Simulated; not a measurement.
# Zn8Br4N4, a composed functional: a self-consistent calculation at fixed positions

Program: an electronic-structure code (development build), plane waves with its own PAW datasets. The cell is a known structure type with other elements put in, at an estimated volume. It was generated, and needn't be a real material.

## Input

Lengths are in Å, energies in eV and positions fractional. Keys for the starting density, mixing and convergence are left out.

```yaml
crystal:
  lattice:
    - [6.270072, 0.0, 0.0]
    - [0.0, 7.554328, 0.0]
    - [0.0, 0.0, 6.0688]
  atoms:
    - { symbol: Zn, position: [0.37743, 0.32463, 0.67579] }
    - { symbol: Zn, position: [0.62257, 0.67537, 0.17579] }
    - { symbol: Zn, position: [0.12257, 0.82463, 0.17579] }
    - { symbol: Zn, position: [0.87743, 0.17537, 0.67579] }
    - { symbol: Zn, position: [0.02889, 0.44746, 0.32418] }
    - { symbol: Zn, position: [0.97111, 0.55254, 0.82418] }
    - { symbol: Zn, position: [0.47111, 0.94746, 0.82418] }
    - { symbol: Zn, position: [0.52889, 0.05254, 0.32418] }
    - { symbol: Br, position: [0.5814, 0.6222, 0.6244] }
    - { symbol: Br, position: [0.4186, 0.3778, 0.1244] }
    - { symbol: Br, position: [0.9186, 0.1222, 0.1244] }
    - { symbol: Br, position: [0.0814, 0.8778, 0.6244] }
    - { symbol: "N", position: [0.0762, 0.3734, 0.6245] }
    - { symbol: "N", position: [0.9238, 0.6266, 0.1245] }
    - { symbol: "N", position: [0.4238, 0.8734, 0.1245] }
    - { symbol: "N", position: [0.5762, 0.1266, 0.6245] }
kpoints:
  mp_grid: { grid: [3, 3, 3], shift: [0.5, 0.5, 0.0] }
magnetization:
  spin_polarized: false
scf:
  occupations: { method: fermi_dirac, width: 0.0421 }
  lower_state_search: "off"
hamiltonian:
  pseudopotentials: { kind: paw }
  xc: { exchange: r2scan, correlation: pbe }
basis:
  ecutwfc: 500
```

## Result

- Free energy: -39318.1621 eV per cell, -2457.3851 eV per atom (its zero depends on the PAW datasets)
- Energy extrapolated to zero smearing: -39318.1621 eV per cell
- Valence electrons: 144
- k-points at the start of the run: 8
- Spin: not polarised

Electrons near each atom are the smooth valence density's integral over a sphere (radii in Å: Zn 1.40, Br 1.40, N 1.02). The spheres may overlap, only waves up to 11 Å⁻¹ are summed, and the values aren't ionic charges.

| Atom | Electrons |
|---|---|
| Zn 1 | 11.49 |
| Zn 2 | 11.49 |
| Zn 3 | 11.49 |
| Zn 4 | 11.49 |
| Zn 5 | 11.56 |
| Zn 6 | 11.56 |
| Zn 7 | 11.56 |
| Zn 8 | 11.56 |
| Br 9 | 6.15 |
| Br 10 | 6.15 |
| Br 11 | 6.15 |
| Br 12 | 6.15 |
| N 13 | 4.94 |
| N 14 | 4.94 |
| N 15 | 4.94 |
| N 16 | 4.94 |

Long-wave Fourier components of the smooth valence density, as its integral over the cell times exp(-iG·r), in electrons:

| h k l | d, Å | Re | Im |
|---|---|---|---|
| 1 1 0 | 4.825 | -23.2 | 0.00 |
| 1 -1 0 | 4.825 | -23.2 | 0.00 |
| 0 1 1 | 4.731 | 19.8 | 21.4 |
| 0 1 -1 | 4.731 | -19.8 | 21.4 |
| 0 2 0 | 3.777 | 7.64 | 0.00 |
| 1 1 1 | 3.777 | -4.54 | -7.85 |
| 1 1 -1 | 3.777 | 4.54 | -7.85 |
| 1 -1 1 | 3.777 | -4.54 | -7.85 |
| 1 -1 -1 | 3.777 | 4.54 | -7.85 |
| 1 2 0 | 3.235 | 36.8 | 0.00 |
| 1 -2 0 | 3.235 | -36.8 | 0.00 |
| 2 0 0 | 3.135 | 48.1 | 0.00 |
| 0 0 2 | 3.034 | -40.0 | -26.2 |
| 2 1 0 | 2.896 | 23.9 | 0.00 |

This state isn't known to be the ground state.
